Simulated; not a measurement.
# Bi4Fe4O12, PBE +U: a self-consistent calculation at fixed positions

Program: an electronic-structure code (development build), plane waves with its own PAW datasets. The cell matches entry 2102914 of the Crystallography Open Database, at 1.039 times its volume per atom.

## Input

Lengths are in Å, energies in eV and positions fractional. Keys for the starting density, mixing and convergence are left out.

```yaml
crystal:
  lattice:
    - [0.0, 3.27438034, 9.41340794]
    - [5.67137763, 0.0, 0.0]
    - [0.0, -3.27437021, 4.70670397]
  atoms:
    - { symbol: Bi, position: [0.0, 0.0, 0.0] }
    - { symbol: Bi, position: [0.5, 0.5, 0.0] }
    - { symbol: Bi, position: [0.0, 0.5, 0.5] }
    - { symbol: Bi, position: [0.5, 0.0, 0.5] }
    - { symbol: Fe, position: [0.22155, 0.0, 0.22155] }
    - { symbol: Fe, position: [0.72155, 0.5, 0.22155] }
    - { symbol: Fe, position: [0.22155, 0.5, 0.72155] }
    - { symbol: Fe, position: [0.72155, 0.0, 0.72155] }
    - { symbol: O, position: [0.46214, 0.93985, 0.93589] }
    - { symbol: O, position: [0.96214, 0.43985, 0.93589] }
    - { symbol: O, position: [0.16894, 0.76695, 0.52229] }
    - { symbol: O, position: [0.66894, 0.26695, 0.52229] }
    - { symbol: O, position: [0.22909, 0.2932, 0.40199] }
    - { symbol: O, position: [0.72909, 0.7932, 0.40199] }
    - { symbol: O, position: [0.22909, 0.2068, 0.90199] }
    - { symbol: O, position: [0.72909, 0.7068, 0.90199] }
    - { symbol: O, position: [0.46214, 0.56015, 0.43589] }
    - { symbol: O, position: [0.96214, 0.06015, 0.43589] }
    - { symbol: O, position: [0.16894, 0.73305, 0.02229] }
    - { symbol: O, position: [0.66894, 0.23305, 0.02229] }
kpoints:
  mp_grid: { grid: [3, 3, 4], shift: [0.5, 0.5, 0.0] }
magnetization:
  spin_polarized: true
scf:
  occupations: { method: gaussian, width: 0.0164 }
hamiltonian:
  pseudopotentials: { kind: paw }
  xc: pbe
  hubbard:
    projectors: all-electron-ortho-atomic
    sites: [{ species: Fe, l: d, u_eff: 6.88 }]
total_charge: 2
basis:
  ecutwfc: 420
```

## Result

- Free energy: -74321.2241 eV per cell, -3716.0612 eV per atom (its zero depends on the PAW datasets)
- Energy extrapolated to zero smearing: -74321.2236 eV per cell
- Valence electrons: 194
- k-points at the start of the run: 19 (the crystal's symmetry wasn't imposed)
- Spin: collinear
- Total spin moment of the cell: about 1.6 μB

Electrons near each atom are the smooth valence density's integral over a sphere (radii in Å: Bi 1.40, Fe 1.40, O 0.95). The spheres may overlap, only waves up to 11 Å⁻¹ are summed, and the values aren't ionic charges. The spin moments are the program's own, from other spheres that don't overlap.

| Atom | Electrons | Spin moment, μB |
|---|---|---|
| Bi 1 | 12.50 | 0.01 |
| Bi 2 | 12.50 | 0.01 |
| Bi 3 | 12.50 | 0.02 |
| Bi 4 | 12.50 | 0.02 |
| Fe 5 | 15.47 | 3.97 |
| Fe 6 | 15.47 | 3.97 |
| Fe 7 | 15.47 | -3.96 |
| Fe 8 | 15.47 | -3.96 |
| O 9 | 5.61 | 0.13 |
| O 10 | 5.61 | 0.13 |
| O 11 | 5.61 | 0.13 |
| O 12 | 5.61 | 0.13 |
| O 13 | 5.61 | 0.14 |
| O 14 | 5.61 | 0.14 |
| O 15 | 5.61 | 0.10 |
| O 16 | 5.61 | 0.09 |
| O 17 | 5.61 | 0.10 |
| O 18 | 5.61 | 0.10 |
| O 19 | 5.61 | 0.09 |
| O 20 | 5.61 | 0.09 |

Long-wave Fourier components of the smooth valence density, as its integral over the cell times exp(-iG·r), in electrons:

| h k l | d, Å | Re | Im |
|---|---|---|---|
| 2 0 1 | 4.707 | 0.02 | 0.03 |
| 2 0 0 | 4.032 | -19.9 | -31.2 |
| 1 1 1 | 4.032 | -19.9 | -31.2 |
| 1 -1 1 | 4.032 | -19.9 | -31.2 |
| 3 1 1 | 2.866 | 53.2 | 16.2 |
| 3 -1 1 | 2.866 | 53.2 | 16.2 |
| 2 0 2 | 2.866 | 53.2 | 16.2 |
| 1 1 -1 | 2.836 | 53.3 | 0.00 |
| 1 -1 -1 | 2.836 | 53.3 | 0.00 |
| 0 2 0 | 2.836 | 53.3 | 0.00 |
| 4 0 1 | 2.448 | 0.02 | -0.02 |
| 3 1 2 | 2.448 | 0.02 | -0.02 |
| 3 1 0 | 2.429 | 16.5 | -13.6 |
| 3 -1 0 | 2.429 | -16.6 | 13.6 |

This state isn't known to be the ground state.
